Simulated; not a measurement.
# N6Mg6B2, a composed functional: a self-consistent calculation at fixed positions

Program: an electronic-structure code (development build), plane waves with its own PAW datasets. The cell is strained, with displaced atoms. It was generated, and needn't be a real material.

## Input

Lengths are in Å, energies in eV and positions fractional. Keys for the starting density, mixing and convergence are left out.

```yaml
crystal:
  lattice:
    - [1.764898, 3.062843, 0.001192]
    - [-1.771736, 3.066796, -0.003134]
    - [0.019572, -0.005072, 15.982095]
  atoms:
    - { symbol: "N", position: [0.338847, 0.336654, 0.252708] }
    - { symbol: "N", position: [0.664856, 0.676251, 0.750413] }
    - { symbol: "N", position: [0.010055, 0.989889, 0.085787] }
    - { symbol: "N", position: [0.003369, 0.013534, 0.584198] }
    - { symbol: "N", position: [0.000384, 0.029091, 0.418854] }
    - { symbol: "N", position: [0.006423, 0.00856, 0.918211] }
    - { symbol: Mg, position: [0.323404, 0.355741, 0.12185] }
    - { symbol: Mg, position: [0.678667, 0.647028, 0.625753] }
    - { symbol: Mg, position: [0.33882, 0.322998, 0.3747] }
    - { symbol: Mg, position: [0.664813, 0.675579, 0.878987] }
    - { symbol: Mg, position: [0.028914, 0.000405, 0.251277] }
    - { symbol: Mg, position: [0.991538, 0.995223, 0.747721] }
    - { symbol: B, position: [0.014231, 0.999109, 0.996826] }
    - { symbol: B, position: [0.99545, 0.003286, 0.501724] }
kpoints:
  mp_grid: { grid: [6, 6, 2], shift: [0.0, 0.0, 0.5] }
magnetization:
  spin_polarized: false
scf:
  occupations: { method: fermi_dirac }
  lower_state_search: "off"
hamiltonian:
  pseudopotentials: { kind: paw }
  xc: { exchange: { rpbe: 0.59, b88: 0.41 }, correlation: lyp }
basis:
  ecutwfc: 420
```

## Result

- Free energy: -14204.5395 eV per cell, -1014.6100 eV per atom (its zero depends on the PAW datasets)
- Energy extrapolated to zero smearing: -14204.5395 eV per cell
- Valence electrons: 96
- k-points at the start of the run: 36
- Spin: not polarised

Electrons near each atom are the smooth valence density's integral over a sphere (radii in Å: N 1.02, Mg 1.40, B 1.15). The spheres may overlap, only waves up to 11 Å⁻¹ are summed, and the values aren't ionic charges.

| Atom | Electrons |
|---|---|
| N 1 | 5.01 |
| N 2 | 5.01 |
| N 3 | 5.12 |
| N 4 | 5.24 |
| N 5 | 5.21 |
| N 6 | 5.32 |
| Mg 7 | 9.47 |
| Mg 8 | 9.53 |
| Mg 9 | 9.56 |
| Mg 10 | 9.43 |
| Mg 11 | 9.59 |
| Mg 12 | 9.59 |
| B 13 | 4.47 |
| B 14 | 4.52 |

Long-wave Fourier components of the smooth valence density, as its integral over the cell times exp(-iG·r), in electrons:

| h k l | d, Å | Re | Im |
|---|---|---|---|
| 0 0 1 | 15.982 | 0.01 | 0.02 |
| 0 0 2 | 7.991 | -13.0 | -0.12 |
| 0 0 3 | 5.327 | 1.54 | 0.19 |
| 0 0 4 | 3.995 | -11.9 | 0.51 |
| 0 0 5 | 3.196 | -2.47 | 0.37 |
| 0 1 0 | 3.066 | 12.7 | -0.58 |
| 1 1 0 | 3.065 | 13.6 | -1.89 |
| 1 0 0 | 3.060 | 13.7 | -1.29 |
| 0 1 -1 | 3.013 | 23.1 | 1.71 |
| 1 1 -1 | 3.010 | -22.1 | 1.28 |
| 0 1 1 | 3.010 | -23.8 | 2.41 |
| 1 1 1 | 3.010 | 21.8 | 0.56 |
| 1 0 1 | 3.007 | -25.7 | -0.35 |
| 1 0 -1 | 3.005 | 25.2 | -1.15 |

This state isn't known to be the ground state.
